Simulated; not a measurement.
# CaPb3, PBEsol: a self-consistent calculation at fixed positions

Program: an electronic-structure code (development build), plane waves with its own PAW datasets. The cell matches entry 5910096 of the Crystallography Open Database, at 0.975 times its volume per atom.

## Input

Lengths are in Å, energies in eV and positions fractional. Keys for the starting density, mixing and convergence are left out.

```yaml
crystal:
  lattice:
    - [4.850364, 0.0, 0.0]
    - [0.0, 4.850364, 0.0]
    - [0.0, 0.0, 4.850364]
  atoms:
    - { symbol: Ca, position: [0.0, 0.0, 0.0] }
    - { symbol: Pb, position: [0.0, 0.5, 0.5] }
    - { symbol: Pb, position: [0.5, 0.0, 0.5] }
    - { symbol: Pb, position: [0.5, 0.5, 0.0] }
kpoints:
  mp_grid: { grid: [4, 4, 4], shift: [0.0, 0.0, 0.0] }
magnetization:
  spin_polarized: false
scf:
  occupations: { method: gaussian, width: 0.2984 }
  lower_state_search: "off"
hamiltonian:
  pseudopotentials: { kind: paw }
  xc: pbesol
basis:
  ecutwfc: 420
```

## Result

- Free energy: -37059.9394 eV per cell, -9264.9848 eV per atom (its zero depends on the PAW datasets)
- Energy extrapolated to zero smearing: -37059.8845 eV per cell
- Valence electrons: 52
- k-points at the start of the run: 10
- Spin: not polarised

Electrons near each atom are the smooth valence density's integral over a sphere (radii in Å: Ca 1.40, Pb 1.40). The spheres may overlap, only waves up to 11 Å⁻¹ are summed, and the values aren't ionic charges.

| Atom | Electrons |
|---|---|
| Ca 1 | 8.44 |
| Pb 2 | 12.04 |
| Pb 3 | 12.04 |
| Pb 4 | 12.04 |

Long-wave Fourier components of the smooth valence density, as its integral over the cell times exp(-iG·r), in electrons:

| h k l | d, Å | Re | Im |
|---|---|---|---|
| 0 0 1 | 4.850 | -3.12 | 0.00 |
| 0 1 0 | 4.850 | -3.12 | 0.00 |
| 1 0 0 | 4.850 | -3.12 | 0.00 |
| 0 1 1 | 3.430 | -2.35 | 0.00 |
| 0 1 -1 | 3.430 | -2.35 | 0.00 |
| 1 0 1 | 3.430 | -2.35 | 0.00 |
| 1 0 -1 | 3.430 | -2.35 | 0.00 |
| 1 1 0 | 3.430 | -2.35 | 0.00 |
| 1 -1 0 | 3.430 | -2.35 | 0.00 |
| 1 1 1 | 2.800 | 26.0 | 0.00 |
| 1 1 -1 | 2.800 | 26.0 | 0.00 |
| 1 -1 1 | 2.800 | 26.0 | 0.00 |
| 1 -1 -1 | 2.800 | 26.0 | 0.00 |
| 0 0 2 | 2.425 | 21.8 | 0.00 |

This state isn't known to be the ground state.
